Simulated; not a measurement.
# F6CdTiSc, r2SCAN: a self-consistent calculation at fixed positions

Program: an electronic-structure code (development build), plane waves with its own PAW datasets. The cell is a crystal's, with a point defect. It was generated, and needn't be a real material.

## Input

Lengths are in Å, energies in eV and positions fractional. Keys for the starting density, mixing and convergence are left out.

```yaml
crystal:
  lattice:
    - [5.757994, 0.002963, 0.002377]
    - [-2.876431, 4.97886, 0.00602]
    - [-2.876044, 1.665978, 5.083805]
  atoms:
    - { symbol: F, position: [0.380638, 0.909452, 0.218441] }
    - { symbol: F, position: [0.024954, 0.194051, 0.195683] }
    - { symbol: F, position: [0.765672, 0.591018, 0.208171] }
    - { symbol: F, position: [0.616395, 0.036639, 0.783246] }
    - { symbol: F, position: [0.961282, 0.77029, 0.798369] }
    - { symbol: F, position: [0.207354, 0.400709, 0.792836] }
    - { symbol: Cd, position: [0.986089, 0.992384, 0.010453] }
    - { symbol: Ti, position: [0.487837, 0.480802, 0.515293] }
    - { symbol: Sc, position: [0.868784, 0.248451, 0.393459] }
kpoints:
  mp_grid: { grid: [4, 4, 4], shift: [0.0, 0.0, 0.0] }
magnetization:
  spin_polarized: false
scf:
  occupations: { method: fermi_dirac }
  lower_state_search: "off"
hamiltonian:
  pseudopotentials: { kind: paw }
  xc: r2scan
total_charge: 1
basis:
  ecutwfc: 500
```

## Result

- Free energy: -17780.5910 eV per cell, -1975.6212 eV per atom (its zero depends on the PAW datasets)
- Energy extrapolated to zero smearing: -17780.4956 eV per cell
- Valence electrons: 84
- k-points at the start of the run: 36
- Spin: not polarised

Electrons near each atom are the smooth valence density's integral over a sphere (radii in Å: F 0.96, Cd 1.40, Ti 1.40, Sc 1.40). The spheres may overlap, only waves up to 11 Å⁻¹ are summed, and the values aren't ionic charges.

| Atom | Electrons |
|---|---|
| F 1 | 6.66 |
| F 2 | 6.82 |
| F 3 | 6.74 |
| F 4 | 6.69 |
| F 5 | 6.65 |
| F 6 | 6.65 |
| Cd 7 | 19.38 |
| Ti 8 | 10.03 |
| Sc 9 | 9.38 |

Long-wave Fourier components of the smooth valence density, as its integral over the cell times exp(-iG·r), in electrons:

| h k l | d, Å | Re | Im |
|---|---|---|---|
| 0 0 1 | 5.083 | 11.2 | -5.08 |
| 1 0 0 | 4.743 | 18.5 | 7.14 |
| 1 -1 -1 | 4.737 | 13.7 | -5.45 |
| 0 1 0 | 4.730 | 11.7 | -6.21 |
| 0 1 1 | 4.175 | 20.3 | 5.78 |
| 1 -1 0 | 4.170 | 17.5 | 7.35 |
| 1 0 -1 | 4.169 | 18.0 | 2.01 |
| 1 0 1 | 3.032 | 23.5 | -5.01 |
| 1 -1 -2 | 3.029 | 26.2 | 8.27 |
| 0 1 -1 | 3.023 | 25.0 | 8.45 |
| 2 -1 -1 | 2.879 | 10.5 | 1.56 |
| 1 1 0 | 2.878 | 12.6 | -2.51 |
| 1 -2 -1 | 2.875 | 6.68 | 3.53 |
| 0 1 2 | 2.604 | 6.50 | -3.83 |

This state isn't known to be the ground state.
